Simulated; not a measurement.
# Ce2Rb2Se4, PBEsol: a self-consistent calculation at fixed positions

Program: an electronic-structure code (development build), plane waves with its own PAW datasets. The cell is a known structure type with other elements put in, at an estimated volume. It was generated, and needn't be a real material.

## Input

Lengths are in Å, energies in eV and positions fractional. Keys for the starting density, mixing and convergence are left out.

```yaml
crystal:
  lattice:
    - [2.24781516, 1.29777764, 8.1618065]
    - [-2.24781617, 3.89333392, 0.0]
    - [6.7434475, -1.29777764, -8.1618065]
  atoms:
    - { symbol: Ce, position: [0.0, 0.0, 0.0], spin: 1.0 }
    - { symbol: Ce, position: [0.5, 0.0, 0.5], spin: 1.0 }
    - { symbol: Rb, position: [0.0, 0.5, 0.5] }
    - { symbol: Rb, position: [0.5, 0.5, 0.0] }
    - { symbol: Se, position: [0.02792, 0.73604, 0.23604] }
    - { symbol: Se, position: [0.52792, 0.73604, 0.73604] }
    - { symbol: Se, position: [0.47208, 0.26396, 0.26396] }
    - { symbol: Se, position: [0.97208, 0.26396, 0.76396] }
kpoints:
  mp_grid: { grid: [3, 5, 3], shift: [0.0, 0.5, 0.0] }
magnetization:
  spin_polarized: true
scf:
  occupations: { method: fermi_dirac, width: 0.0347 }
  lower_state_search: "off"
hamiltonian:
  pseudopotentials: { kind: paw }
  xc: pbesol
basis:
  ecutwfc: 420
```

## Result

- Free energy: -41112.8757 eV per cell, -5139.1095 eV per atom (its zero depends on the PAW datasets)
- Energy extrapolated to zero smearing: -41112.8559 eV per cell
- Valence electrons: 106
- k-points at the start of the run: 23
- Spin: collinear
- Total spin moment of the cell: about 2.0 μB

Electrons near each atom are the smooth valence density's integral over a sphere (radii in Å: Ce 1.40, Rb 1.40, Se 1.40). The spheres may overlap, only waves up to 11 Å⁻¹ are summed, and the values aren't ionic charges. The spin moments are the program's own, from other spheres that don't overlap.

| Atom | Electrons | Spin moment, μB |
|---|---|---|
| Ce 1 | 9.23 | 1.00 |
| Ce 2 | 9.23 | 1.00 |
| Rb 3 | 7.43 | 0.00 |
| Rb 4 | 7.43 | 0.00 |
| Se 5 | 15.00 | -0.02 |
| Se 6 | 15.00 | -0.02 |
| Se 7 | 15.00 | -0.02 |
| Se 8 | 15.00 | -0.02 |

Long-wave Fourier components of the smooth valence density, as its integral over the cell times exp(-iG·r), in electrons:

| h k l | d, Å | Re | Im |
|---|---|---|---|
| 1 0 -1 | 8.162 | 20.6 | 0.00 |
| 2 0 -2 | 4.081 | -19.8 | 0.00 |
| 0 1 0 | 3.845 | -2.56 | 0.00 |
| 0 1 -2 | 3.845 | -2.56 | 0.00 |
| 1 0 1 | 3.845 | -2.56 | 0.00 |
| 1 1 -1 | 3.710 | -25.9 | 0.00 |
| 1 -1 1 | 3.710 | -25.9 | 0.00 |
| 0 0 2 | 3.710 | -25.9 | 0.00 |
| 1 1 -3 | 3.285 | 63.3 | 0.00 |
| 1 -1 -1 | 3.285 | 63.3 | 0.00 |
| 2 0 0 | 3.285 | 63.3 | 0.00 |
| 2 1 -2 | 3.048 | -17.8 | 0.00 |
| 2 -1 0 | 3.048 | -17.8 | 0.00 |
| 1 0 -3 | 3.048 | -17.8 | 0.00 |

This state isn't known to be the ground state. An open f shell has many self-consistent states, and a run often ends in a higher one.
